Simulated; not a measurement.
# Ca4Si6Cd2, r2SCAN with spin-orbit coupling: a self-consistent calculation at fixed positions

Program: an electronic-structure code (development build), plane waves with its own PAW datasets. The cell is a known structure type with other elements put in, at an estimated volume. It was generated, and needn't be a real material.

## Input

Lengths are in Å, energies in eV and positions fractional. Keys for the starting density, mixing and convergence are left out.

```yaml
crystal:
  lattice:
    - [-4.212912, 7.291404, 0.0]
    - [4.212912, 0.0, 4.380618]
    - [4.212912, 7.291404, 0.0]
  atoms:
    - { symbol: Ca, position: [0.24885, 0.4977, 0.75115] }
    - { symbol: Ca, position: [0.75115, 0.5023, 0.24885] }
    - { symbol: Ca, position: [0.25, 0.5, 0.25] }
    - { symbol: Ca, position: [0.75, 0.5, 0.75] }
    - { symbol: Si, position: [0.83667, 0.0, 0.32473] }
    - { symbol: Si, position: [0.16333, 0.0, 0.67527] }
    - { symbol: Si, position: [0.67527, 0.0, 0.16333] }
    - { symbol: Si, position: [0.32473, 0.0, 0.83667] }
    - { symbol: Si, position: [0.1618, 0.0, 0.1618] }
    - { symbol: Si, position: [0.8382, 0.0, 0.8382] }
    - { symbol: Cd, position: [0.66668, 0.0, 0.66668] }
    - { symbol: Cd, position: [0.33332, 0.0, 0.33332] }
kpoints:
  mp_grid: { grid: [3, 4, 3], shift: [0.5, 0.0, 0.5] }
magnetization:
  noncollinear: true
  spin_orbit: true
scf:
  occupations: { method: fermi_dirac }
hamiltonian:
  pseudopotentials: { kind: paw_fr }
  xc: r2scan
basis:
  ecutwfc: 500
```

## Result

- Free energy: -27642.6165 eV per cell, -2303.5514 eV per atom (its zero depends on the PAW datasets)
- Energy extrapolated to zero smearing: -27642.5406 eV per cell
- Valence electrons: 104
- k-points at the start of the run: 14
- Spin: spinor wavefunctions, with every site's spin moment under 0.01 μB

Electrons near each atom are the smooth valence density's integral over a sphere (radii in Å: Ca 1.40, Si 1.40, Cd 1.40). The spheres may overlap, only waves up to 11 Å⁻¹ are summed, and the values aren't ionic charges.

| Atom | Electrons |
|---|---|
| Ca 1 | 8.41 |
| Ca 2 | 8.41 |
| Ca 3 | 8.40 |
| Ca 4 | 8.40 |
| Si 5 | 3.44 |
| Si 6 | 3.44 |
| Si 7 | 3.44 |
| Si 8 | 3.44 |
| Si 9 | 3.43 |
| Si 10 | 3.43 |
| Cd 11 | 19.06 |
| Cd 12 | 19.06 |

Long-wave Fourier components of the smooth valence density, as its integral over the cell times exp(-iG·r), in electrons:

| h k l | d, Å | Re | Im |
|---|---|---|---|
| 1 0 1 | 7.291 | -14.5 | 0.00 |
| 0 0 1 | 5.606 | -14.2 | 0.00 |
| 0 1 1 | 5.606 | -14.2 | 0.00 |
| 1 0 0 | 5.606 | -14.2 | 0.00 |
| 1 -1 0 | 5.606 | -14.2 | 0.00 |
| 0 1 0 | 4.381 | 17.0 | 0.00 |
| 1 -1 -1 | 4.213 | 28.0 | 0.00 |
| 1 0 2 | 3.795 | 27.2 | 0.00 |
| 1 1 2 | 3.795 | 27.2 | 0.00 |
| 2 -1 1 | 3.795 | 27.2 | 0.00 |
| 2 0 1 | 3.795 | 27.2 | 0.00 |
| 1 1 1 | 3.755 | -13.2 | 0.00 |
| 1 -1 1 | 3.755 | -13.2 | 0.00 |
| 0 1 2 | 3.648 | 5.38 | 0.00 |

This state isn't known to be the ground state.
